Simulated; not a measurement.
# F6Cl2Ag2Te4Ga2, r2SCAN: a self-consistent calculation at fixed positions

Program: an electronic-structure code (development build), plane waves with its own PAW datasets. The cell is a stack of two films. It was generated, and needn't be a real material.

## Input

Lengths are in Å, energies in eV and positions fractional. Keys for the starting density, mixing and convergence are left out.

```yaml
crystal:
  lattice:
    - [6.399587, 0.022495, -0.057226]
    - [0.023665, 6.764941, 0.012484]
    - [-0.082098, 0.017025, 9.099142]
  atoms:
    - { symbol: F, position: [0.50526, 0.807035, 0.149889] }
    - { symbol: F, position: [0.010793, 0.032346, 0.151501] }
    - { symbol: F, position: [0.766991, 0.38187, 0.15651] }
    - { symbol: F, position: [0.260384, 0.501166, 0.153134] }
    - { symbol: F, position: [0.860925, 0.716837, 0.15871] }
    - { symbol: F, position: [0.346444, 0.173127, 0.165602] }
    - { symbol: Cl, position: [0.595101, 0.609366, 0.159699] }
    - { symbol: Cl, position: [0.122339, 0.276973, 0.145725] }
    - { symbol: Ag, position: [0.650374, 0.350628, 0.89405] }
    - { symbol: Ag, position: [0.104291, 0.339291, 0.594473] }
    - { symbol: Te, position: [0.890224, 0.61819, 0.742126] }
    - { symbol: Te, position: [0.859799, 0.085035, 0.434354] }
    - { symbol: Te, position: [0.364255, 0.093523, 0.766745] }
    - { symbol: Te, position: [0.403471, 0.618556, 0.446792] }
    - { symbol: Ga, position: [0.14237, 0.861536, 0.8847] }
    - { symbol: Ga, position: [0.642172, 0.840536, 0.592766] }
kpoints:
  mp_grid: { grid: [3, 3, 2], shift: [0.0, 0.5, 0.5] }
magnetization:
  spin_polarized: false
scf:
  occupations: { method: fermi_dirac }
  lower_state_search: "off"
hamiltonian:
  pseudopotentials: { kind: paw }
  xc: r2scan
total_charge: -2
basis:
  ecutwfc: 500
```

## Result

- Free energy: -57766.5999 eV per cell, -3610.4125 eV per atom (its zero depends on the PAW datasets)
- Energy extrapolated to zero smearing: -57766.4793 eV per cell
- Valence electrons: 186
- k-points at the start of the run: 9
- Spin: not polarised

Electrons near each atom are the smooth valence density's integral over a sphere (radii in Å: F 0.96, Cl 1.28, Ag 1.40, Te 1.40, Ga 1.40). The spheres may overlap, only waves up to 11 Å⁻¹ are summed, and the values aren't ionic charges.

| Atom | Electrons |
|---|---|
| F 1 | 6.99 |
| F 2 | 6.68 |
| F 3 | 6.72 |
| F 4 | 6.73 |
| F 5 | 6.67 |
| F 6 | 6.79 |
| Cl 7 | 7.64 |
| Cl 8 | 7.00 |
| Ag 9 | 17.96 |
| Ag 10 | 18.09 |
| Te 11 | 14.29 |
| Te 12 | 14.16 |
| Te 13 | 14.27 |
| Te 14 | 14.19 |
| Ga 15 | 11.97 |
| Ga 16 | 12.09 |

Long-wave Fourier components of the smooth valence density, as its integral over the cell times exp(-iG·r), in electrons:

| h k l | d, Å | Re | Im |
|---|---|---|---|
| 0 0 1 | 9.098 | 1.06 | 10.5 |
| 0 1 0 | 6.765 | -8.99 | -6.42 |
| 1 0 0 | 6.399 | 2.77 | 3.45 |
| 0 1 1 | 5.439 | 0.08 | -2.09 |
| 0 1 -1 | 5.419 | -6.16 | -6.42 |
| 1 0 -1 | 5.279 | -6.27 | -3.41 |
| 1 0 1 | 5.190 | -4.76 | 4.20 |
| 1 1 0 | 4.665 | -5.57 | -17.3 |
| 1 -1 0 | 4.632 | 13.6 | 2.80 |
| 0 0 2 | 4.549 | -8.46 | -24.4 |
| 1 1 -1 | 4.169 | 15.2 | 20.7 |
| 1 -1 -1 | 4.154 | -40.8 | -42.3 |
| 1 1 1 | 4.134 | 14.5 | -26.6 |
| 1 -1 1 | 4.102 | 29.0 | -77.0 |

This state isn't known to be the ground state.
